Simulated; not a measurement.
# Zn, r2SCAN: a self-consistent calculation at fixed positions

Program: an electronic-structure code (development build), plane waves with its own PAW datasets. The system is an isolated atom, molecule or cluster in a periodic box.

## Input

Lengths are in Å, energies in eV and positions fractional. Keys for the starting density, mixing and convergence are left out.

```yaml
crystal:
  lattice:
    - [10.185275, 0.0, 0.0]
    - [0.0, 10.618022, 0.0]
    - [0.0, 0.0, 10.928761]
  atoms:
    - { symbol: Zn, position: [0.747364, 0.757346, 0.803963] }
kpoints:
  mp_grid: { grid: [1, 1, 1], shift: [0.0, 0.0, 0.0] }
magnetization:
  spin_polarized: false
scf:
  occupations: { method: fermi_dirac, width: 0.0149 }
  lower_state_search: "off"
hamiltonian:
  pseudopotentials: { kind: paw }
  xc: r2scan
basis:
  ecutwfc: 500
```

## Result

- Free energy: -3324.1992 eV per cell, -3324.1992 eV per atom (its zero depends on the PAW datasets)
- Energy extrapolated to zero smearing: -3324.1992 eV per cell
- Valence electrons: 12
- k-points at the start of the run: 1
- Spin: not polarised

Electrons near each atom are the smooth valence density's integral over a sphere (radii in Å: Zn 1.40). The spheres may overlap, only waves up to 11 Å⁻¹ are summed, and the values aren't ionic charges.

| Atom | Electrons |
|---|---|
| Zn 1 | 10.82 |

Long-wave Fourier components of the smooth valence density, as its integral over the cell times exp(-iG·r), in electrons:

| h k l | d, Å | Re | Im |
|---|---|---|---|
| 0 0 1 | 10.929 | 3.86 | 10.9 |
| 0 1 0 | 10.618 | 0.53 | 11.6 |
| 1 0 0 | 10.185 | -0.19 | 11.5 |
| 0 1 1 | 7.616 | -10.4 | 4.21 |
| 0 1 -1 | 7.616 | 10.7 | 3.23 |
| 1 0 1 | 7.451 | -10.6 | 3.54 |
| 1 0 -1 | 7.451 | 10.5 | 3.89 |
| 1 1 0 | 7.350 | -11.1 | 0.33 |
| 1 -1 0 | 7.350 | 11.1 | 0.70 |
| 1 1 1 | 6.099 | -3.90 | -10.1 |
| 1 1 -1 | 6.099 | -3.29 | 10.3 |
| 1 -1 1 | 6.099 | 2.95 | 10.4 |
| 1 -1 -1 | 6.099 | 4.23 | -9.95 |
| 0 0 2 | 5.464 | -8.22 | 6.63 |

This state isn't known to be the ground state.
